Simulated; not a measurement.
# ZnPd, r2SCAN: a self-consistent calculation at fixed positions

Program: an electronic-structure code (development build), plane waves with its own PAW datasets. The cell is a known structure type with other elements put in, at an estimated volume. It was generated, and needn't be a real material.

## Input

Lengths are in Å, energies in eV and positions fractional. Keys for the starting density, mixing and convergence are left out.

```yaml
crystal:
  lattice:
    - [2.897027, 0.0, 0.0]
    - [0.0, 2.897027, 0.0]
    - [0.0, 0.0, 3.609955]
  atoms:
    - { symbol: Zn, position: [0.0, 0.0, 0.0] }
    - { symbol: Pd, position: [0.5, 0.5, 0.5] }
kpoints:
  mp_grid: { grid: [6, 6, 5], shift: [0.0, 0.0, 0.0] }
magnetization:
  spin_polarized: false
scf:
  occupations: { method: gaussian, width: 0.1733 }
  lower_state_search: "off"
hamiltonian:
  pseudopotentials: { kind: paw }
  xc: r2scan
basis:
  ecutwfc: 500
```

## Result

- Free energy: -10312.5036 eV per cell, -5156.2518 eV per atom (its zero depends on the PAW datasets)
- Energy extrapolated to zero smearing: -10312.5010 eV per cell
- Valence electrons: 30
- k-points at the start of the run: 30
- Spin: not polarised

Electrons near each atom are the smooth valence density's integral over a sphere (radii in Å: Zn 1.40, Pd 1.40). The spheres may overlap, only waves up to 11 Å⁻¹ are summed, and the values aren't ionic charges.

| Atom | Electrons |
|---|---|
| Zn 1 | 11.24 |
| Pd 2 | 17.38 |

Long-wave Fourier components of the smooth valence density, as its integral over the cell times exp(-iG·r), in electrons:

| h k l | d, Å | Re | Im |
|---|---|---|---|
| 0 0 1 | 3.610 | -4.02 | 0.00 |
| 0 1 0 | 2.897 | -3.07 | 0.00 |
| 1 0 0 | 2.897 | -3.07 | 0.00 |
| 0 1 1 | 2.259 | 15.8 | 0.00 |
| 0 1 -1 | 2.259 | 15.8 | 0.00 |
| 1 0 1 | 2.259 | 15.8 | 0.00 |
| 1 0 -1 | 2.259 | 15.8 | 0.00 |
| 1 1 0 | 2.049 | 14.2 | 0.00 |
| 1 -1 0 | 2.049 | 14.2 | 0.00 |
| 0 0 2 | 1.805 | 12.1 | 0.00 |
| 1 1 1 | 1.782 | -0.32 | 0.00 |
| 1 1 -1 | 1.782 | -0.32 | 0.00 |
| 1 -1 1 | 1.782 | -0.32 | 0.00 |
| 1 -1 -1 | 1.782 | -0.32 | 0.00 |

This state isn't known to be the ground state.
